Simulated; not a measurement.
# La3Co6B6, a composed functional: a self-consistent calculation at fixed positions

Program: an electronic-structure code (development build), plane waves with its own PAW datasets. The cell is a slab in vacuum. It was generated, and needn't be a real material.

## Input

Lengths are in Å, energies in eV and positions fractional. Keys for the starting density, mixing and convergence are left out.

```yaml
crystal:
  lattice:
    - [5.568419, 0.0, 0.0]
    - [1.014869, -3.502606, 0.0]
    - [0.0, 0.0, 26.40767833]
  atoms:
    - { symbol: La, position: [0.09934, 0.930112, 0.3667723] }
    - { symbol: La, position: [0.362102, 0.793698, 0.50329389] }
    - { symbol: La, position: [0.579072, 0.709916, 0.62873835] }
    - { symbol: Co, position: [0.556477, 0.256266, 0.34151714] }
    - { symbol: Co, position: [0.831736, 0.093967, 0.47667472] }
    - { symbol: Co, position: [0.045139, 0.95265, 0.59711897] }
    - { symbol: Co, position: [0.669445, 0.683029, 0.40372634] }
    - { symbol: Co, position: [0.948424, 0.588038, 0.5319713] }
    - { symbol: Co, position: [0.140779, 0.403428, 0.66364113] }
    - { symbol: B, position: [0.428839, 0.262712, 0.41968753] }
    - { symbol: B, position: [0.652822, 0.167579, 0.54805213] }
    - { symbol: B, position: [0.894024, 0.046378, 0.67812392] }
    - { symbol: B, position: [0.852527, 0.560035, 0.32187608] }
    - { symbol: B, position: [0.042017, 0.499919, 0.457796] }
    - { symbol: B, position: [0.261708, 0.357869, 0.58266499] }
kpoints:
  mp_grid: { grid: [4, 5, 1], shift: [0.5, 0.5, 0.0] }
magnetization:
  spin_polarized: false
scf:
  occupations: { method: fermi_dirac }
  lower_state_search: "off"
hamiltonian:
  pseudopotentials: { kind: paw }
  xc: { exchange: { rpbe: 0.23, slater: 0.77 }, correlation: pbesol }
efield:
  axis: 3
  dipole_correction: true
basis:
  ecutwfc: 420
```

## Result

- Free energy: -49489.8084 eV per cell, -3299.3206 eV per atom (its zero depends on the PAW datasets)
- Energy extrapolated to zero smearing: -49489.5465 eV per cell
- Valence electrons: 153
- k-points at the start of the run: 10
- Spin: not polarised

Electrons near each atom are the smooth valence density's integral over a sphere (radii in Å: La 1.40, Co 1.39, B 1.15). The spheres may overlap, only waves up to 11 Å⁻¹ are summed, and the values aren't ionic charges.

| Atom | Electrons |
|---|---|
| La 1 | 8.36 |
| La 2 | 8.48 |
| La 3 | 8.33 |
| Co 4 | 16.49 |
| Co 5 | 16.92 |
| Co 6 | 16.90 |
| Co 7 | 16.69 |
| Co 8 | 17.12 |
| Co 9 | 16.53 |
| B 10 | 2.53 |
| B 11 | 2.59 |
| B 12 | 2.36 |
| B 13 | 2.39 |
| B 14 | 2.68 |
| B 15 | 2.72 |

Long-wave Fourier components of the smooth valence density, as its integral over the cell times exp(-iG·r), in electrons:

| h k l | d, Å | Re | Im |
|---|---|---|---|
| 0 0 1 | 26.408 | -118 | 1.43 |
| 0 0 2 | 13.204 | 41.5 | -1.98 |
| 0 0 3 | 8.803 | 19.2 | 2.10 |
| 0 0 4 | 6.602 | -29.1 | -2.91 |
| 1 0 0 | 5.348 | 21.1 | 15.4 |
| 0 0 5 | 5.282 | 1.25 | 4.46 |
| 1 0 1 | 5.242 | 0.42 | 9.79 |
| 1 0 -1 | 5.242 | -39.7 | -41.1 |
| 1 0 2 | 4.957 | -9.38 | -17.3 |
| 1 0 -2 | 4.957 | 42.5 | 48.2 |
| 1 0 3 | 4.571 | 2.26 | 7.05 |
| 1 0 -3 | 4.571 | -29.8 | -32.9 |
| 0 0 6 | 4.401 | 25.9 | -5.11 |
| 1 0 4 | 4.156 | 9.32 | 5.58 |

This state isn't known to be the ground state.
